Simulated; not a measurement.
# LiCoO2TmCl, BLYP +U: a self-consistent calculation at fixed positions

Program: an electronic-structure code (development build), plane waves with its own PAW datasets. The cell is a stack of two films. It was generated, and needn't be a real material.

## Input

Lengths are in Å, energies in eV and positions fractional. Keys for the starting density, mixing and convergence are left out.

```yaml
crystal:
  lattice:
    - [4.606483, 0.05116, 0.00792]
    - [-0.449884, -3.382538, 0.012546]
    - [0.010055, -0.022511, 5.771256]
  atoms:
    - { symbol: Li, position: [0.302945, 0.900691, 0.05079], spin: 0.0 }
    - { symbol: Co, position: [0.715733, 0.635403, 0.200571], spin: 3.0 }
    - { symbol: O, position: [0.987457, 0.194443, 0.148904], spin: 0.0 }
    - { symbol: O, position: [0.518283, 0.969324, 0.32391], spin: 0.0 }
    - { symbol: Tm, position: [0.716707, 0.411801, 0.698733], spin: -2.0 }
    - { symbol: Cl, position: [0.237834, 0.973438, 0.676194], spin: 0.0 }
kpoints:
  mp_grid: { grid: [4, 5, 3], shift: [0.0, 0.5, 0.0] }
magnetization:
  spin_polarized: true
scf:
  occupations: { method: fermi_dirac }
hamiltonian:
  pseudopotentials: { kind: paw }
  xc: blyp
  hubbard:
    projectors: all-electron-ortho-atomic
    sites:
      - { species: Co, l: d, u: 5.89, j: 0.87 }
      - { species: Tm, l: f, u: 5.4, j: 0.63 }
basis:
  ecutwfc: 420
```

## Result

- Free energy: -20496.4534 eV per cell, -3416.0756 eV per atom (its zero depends on the PAW datasets)
- Energy extrapolated to zero smearing: -20496.4461 eV per cell
- Valence electrons: 62
- k-points at the start of the run: 31
- Spin: collinear
- Total spin moment of the cell: about 0.0 μB

Electrons near each atom are the smooth valence density's integral over a sphere (radii in Å: Li 1.40, Co 1.39, O 0.95, Tm 1.40, Cl 1.28). The spheres may overlap, only waves up to 11 Å⁻¹ are summed, and the values aren't ionic charges. The spin moments are the program's own, from other spheres that don't overlap.

| Atom | Electrons | Spin moment, μB |
|---|---|---|
| Li 1 | 3.61 | 0.00 |
| Co 2 | 16.99 | 1.25 |
| O 3 | 5.51 | -0.23 |
| O 4 | 5.68 | -0.17 |
| Tm 5 | 20.92 | -1.01 |
| Cl 6 | 6.37 | -0.01 |

Long-wave Fourier components of the smooth valence density, as its integral over the cell times exp(-iG·r), in electrons:

| h k l | d, Å | Re | Im |
|---|---|---|---|
| 0 0 1 | 5.771 | -1.06 | -0.79 |
| 1 0 0 | 4.559 | -7.35 | 26.4 |
| 1 0 1 | 3.586 | 5.26 | -0.95 |
| 1 0 -1 | 3.570 | 4.09 | -1.52 |
| 0 1 0 | 3.377 | -11.0 | -0.78 |
| 0 1 1 | 2.925 | 14.6 | -4.06 |
| 1 -1 0 | 2.921 | 0.74 | -19.6 |
| 0 1 -1 | 2.905 | -13.2 | 10.8 |
| 0 0 2 | 2.885 | -26.9 | -20.8 |
| 1 -1 -1 | 2.610 | -8.33 | 16.3 |
| 1 -1 1 | 2.602 | 20.0 | -6.94 |
| 1 1 0 | 2.546 | 1.97 | -27.9 |
| 1 0 2 | 2.443 | 16.4 | -23.0 |
| 1 0 -2 | 2.433 | -6.67 | -16.5 |

This state isn't known to be the ground state. An open f shell has many self-consistent states, and a run often ends in a higher one.
